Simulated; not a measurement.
# SBeO4, a composed functional: a self-consistent calculation at fixed positions

Program: an electronic-structure code (development build), plane waves with its own PAW datasets. The cell is strained, with displaced atoms. It was generated, and needn't be a real material.

## Input

Lengths are in Å, energies in eV and positions fractional. Keys for the starting density, mixing and convergence are left out.

```yaml
crystal:
  lattice:
    - [-0.117518, 4.665745, -0.038948]
    - [4.733097, -0.117518, -0.081317]
    - [2.370272, 2.30404, -3.468075]
  atoms:
    - { symbol: S, position: [0.991523, 0.99764, 0.996175] }
    - { symbol: Be, position: [0.764558, 0.28157, 0.473155] }
    - { symbol: O, position: [0.367325, 0.008212, 0.733927] }
    - { symbol: O, position: [0.982887, 0.10097, 0.250193] }
    - { symbol: O, position: [0.878407, 0.239264, 0.760999] }
    - { symbol: O, position: [0.74627, 0.642923, 0.253117] }
kpoints:
  mp_grid: { grid: [5, 5, 5], shift: [0.0, 0.5, 0.5] }
magnetization:
  spin_polarized: false
scf:
  occupations: { method: fermi_dirac }
  lower_state_search: "off"
hamiltonian:
  pseudopotentials: { kind: paw }
  xc: { exchange: r2scan, correlation: pbe }
basis:
  ecutwfc: 500
```

## Result

- Free energy: -3274.6404 eV per cell, -545.7734 eV per atom (its zero depends on the PAW datasets)
- Energy extrapolated to zero smearing: -3274.6404 eV per cell
- Valence electrons: 32
- k-points at the start of the run: 63
- Spin: not polarised

Electrons near each atom are the smooth valence density's integral over a sphere (radii in Å: S 1.32, Be 1.31, O 0.95). The spheres may overlap, only waves up to 11 Å⁻¹ are summed, and the values aren't ionic charges.

| Atom | Electrons |
|---|---|
| S 1 | 9.66 |
| Be 2 | 4.50 |
| O 3 | 5.91 |
| O 4 | 6.00 |
| O 5 | 6.03 |
| O 6 | 6.13 |

Long-wave Fourier components of the smooth valence density, as the integral over the cell of the density times exp(-iG·r), in electrons:

| h k l | d, Å | Re | Im |
|---|---|---|---|
| 0 1 1 | 3.951 | 9.06 | 4.96 |
| 1 0 1 | 3.880 | 9.62 | -4.66 |
| 0 1 0 | 3.819 | 9.25 | -5.02 |
| 1 0 0 | 3.814 | 8.23 | 6.20 |
| 0 0 1 | 3.406 | 1.82 | -0.06 |
| 1 -1 0 | 3.406 | 3.30 | 0.33 |
| 1 1 1 | 3.238 | 3.63 | 0.13 |
| 1 -1 -1 | 2.424 | 1.35 | 11.4 |
| 1 -1 1 | 2.393 | 1.74 | -9.93 |
| 1 1 2 | 2.392 | 0.92 | 10.4 |
| 0 2 1 | 2.363 | -5.41 | -0.20 |
| 2 0 1 | 2.330 | -5.09 | -0.01 |
| 1 1 0 | 2.304 | 1.79 | -9.15 |
| 0 1 2 | 2.076 | -2.79 | 2.00 |

This state isn't known to be the ground state.
